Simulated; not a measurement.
# Mg2B4, a composed functional: a self-consistent calculation at fixed positions

Program: an electronic-structure code (development build), plane waves with its own PAW datasets. The cell is strained, with displaced atoms. It was generated, and needn't be a real material.

## Input

Lengths are in Å, energies in eV and positions fractional. Keys for the starting density, mixing and convergence are left out.

```yaml
crystal:
  lattice:
    - [4.701204, 2.690288, 0.017358]
    - [-1.5855, 2.722213, 0.002279]
    - [0.008597, 0.007964, 3.590267]
  atoms:
    - { symbol: Mg, position: [0.003926, 0.019338, 0.976783] }
    - { symbol: Mg, position: [0.500224, 0.443529, 0.959361] }
    - { symbol: B, position: [0.133252, 0.547023, 0.536296] }
    - { symbol: B, position: [0.624819, 0.01529, 0.446718] }
    - { symbol: B, position: [0.365239, 0.952941, 0.499368] }
    - { symbol: B, position: [0.832012, 0.528079, 0.471415] }
kpoints:
  mp_grid: { grid: [2, 4, 3], shift: [0, 0, 0] }
magnetization:
  spin_polarized: false
scf:
  occupations: { method: cold, width: 0.0352 }
hamiltonian:
  pseudopotentials: { kind: paw }
  xc: { preset: r2scan0, exx: 0.386 }
basis:
  ecutwfc: 500
```

## Result

The hybrid ran on the mesh above. Its free energy and density were then corrected to a 4×6×5 mesh, by adding the change that an r2SCAN run showed between the two meshes.

- Free energy: -4477.1955 eV per cell, -746.1992 eV per atom (its zero depends on the PAW datasets)
- Valence electrons: 32
- k-points at the start of the run: 14
- Spin: not polarised

Electrons near each atom are the smooth valence density's integral over a sphere (radii in Å: Mg 1.40, B 1.15). The spheres may overlap, only waves up to 11 Å⁻¹ are summed, and the values aren't ionic charges.

| Atom | Electrons |
|---|---|
| Mg 1 | 9.19 |
| Mg 2 | 9.28 |
| B 3 | 3.07 |
| B 4 | 3.39 |
| B 5 | 3.34 |
| B 6 | 3.05 |

Long-wave Fourier components of the smooth valence density, as its integral over the cell times exp(-iG·r), in electrons:

| h k l | d, Å | Re | Im |
|---|---|---|---|
| 1 0 0 | 5.416 | -0.52 | 0.01 |
| 0 0 1 | 3.590 | 7.87 | 2.55 |
| 0 1 0 | 3.150 | 0.45 | -2.36 |
| 1 0 1 | 3.001 | 1.33 | -0.59 |
| 1 0 -1 | 2.984 | -0.34 | 0.08 |
| 1 -1 0 | 2.732 | 9.56 | -2.11 |
| 1 1 0 | 2.714 | 10.5 | 1.40 |
| 2 0 0 | 2.708 | 12.9 | -0.55 |
| 0 1 1 | 2.370 | 1.01 | -4.43 |
| 0 1 -1 | 2.366 | -0.26 | -2.56 |
| 1 -1 1 | 2.176 | 13.8 | 1.18 |
| 1 -1 -1 | 2.172 | 13.0 | -3.63 |
| 1 1 1 | 2.170 | 12.3 | 3.64 |
| 2 0 1 | 2.169 | 12.2 | 2.16 |

This state isn't known to be the ground state.
